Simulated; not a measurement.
# Ca2TiF6, r2SCAN: a self-consistent calculation at fixed positions

Program: an electronic-structure code (development build), plane waves with its own PAW datasets. The cell is a known structure type with other elements put in, at an estimated volume. It was generated, and needn't be a real material.

## Input

Lengths are in Å, energies in eV and positions fractional. Keys for the starting density, mixing and convergence are left out.

```yaml
crystal:
  lattice:
    - [2.69390231, 4.66597318, 0.0]
    - [-2.69390231, 4.66597318, 0.0]
    - [0.0, 0.0, 4.38086643]
  atoms:
    - { symbol: Ca, position: [0.33333, 0.33334, 0.69254] }
    - { symbol: Ca, position: [0.66667, 0.66666, 0.30746] }
    - { symbol: Ti, position: [0.0, 0.0, 0.0] }
    - { symbol: F, position: [0.15549, 0.1555, 0.22237] }
    - { symbol: F, position: [0.68901, 0.15549, 0.22237] }
    - { symbol: F, position: [0.1555, 0.68901, 0.22237] }
    - { symbol: F, position: [0.31099, 0.8445, 0.77763] }
    - { symbol: F, position: [0.8445, 0.84451, 0.77763] }
    - { symbol: F, position: [0.84451, 0.31099, 0.77763] }
kpoints:
  mp_grid: { grid: [4, 4, 4], shift: [0.0, 0.0, 0.5] }
magnetization:
  spin_polarized: false
scf:
  occupations: { method: cold, width: 0.0137 }
  lower_state_search: "off"
hamiltonian:
  pseudopotentials: { kind: paw }
  xc: r2scan
basis:
  ecutwfc: 500
```

## Result

- Free energy: -11015.4879 eV per cell, -1223.9431 eV per atom (its zero depends on the PAW datasets)
- Energy extrapolated to zero smearing: -11015.4878 eV per cell
- Valence electrons: 74
- k-points at the start of the run: 10
- Spin: not polarised

Electrons near each atom are the smooth valence density's integral over a sphere (radii in Å: Ca 1.40, Ti 1.40, F 0.96). The spheres may overlap, only waves up to 11 Å⁻¹ are summed, and the values aren't ionic charges.

| Atom | Electrons |
|---|---|
| Ca 1 | 8.39 |
| Ca 2 | 8.39 |
| Ti 3 | 14.81 |
| F 4 | 6.85 |
| F 5 | 6.85 |
| F 6 | 6.85 |
| F 7 | 6.85 |
| F 8 | 6.85 |
| F 9 | 6.85 |

Long-wave Fourier components of the smooth valence density, as its integral over the cell times exp(-iG·r), in electrons:

| h k l | d, Å | Re | Im |
|---|---|---|---|
| 0 1 0 | 4.666 | 11.5 | 0.00 |
| 1 0 0 | 4.666 | 11.5 | 0.00 |
| 1 1 0 | 4.666 | 11.5 | 0.00 |
| 0 0 1 | 4.381 | 10.5 | 0.00 |
| 0 1 1 | 3.194 | 12.6 | 0.00 |
| 0 1 -1 | 3.194 | 9.83 | 0.00 |
| 1 0 1 | 3.194 | 12.6 | 0.00 |
| 1 0 -1 | 3.194 | 9.83 | 0.00 |
| 1 1 1 | 3.194 | 9.83 | 0.00 |
| 1 1 -1 | 3.194 | 12.6 | 0.00 |
| 1 2 0 | 2.694 | 7.01 | 0.00 |
| 1 -1 0 | 2.694 | 7.01 | 0.00 |
| 2 1 0 | 2.694 | 7.01 | 0.00 |
| 0 2 0 | 2.333 | -12.3 | 0.00 |

This state isn't known to be the ground state.
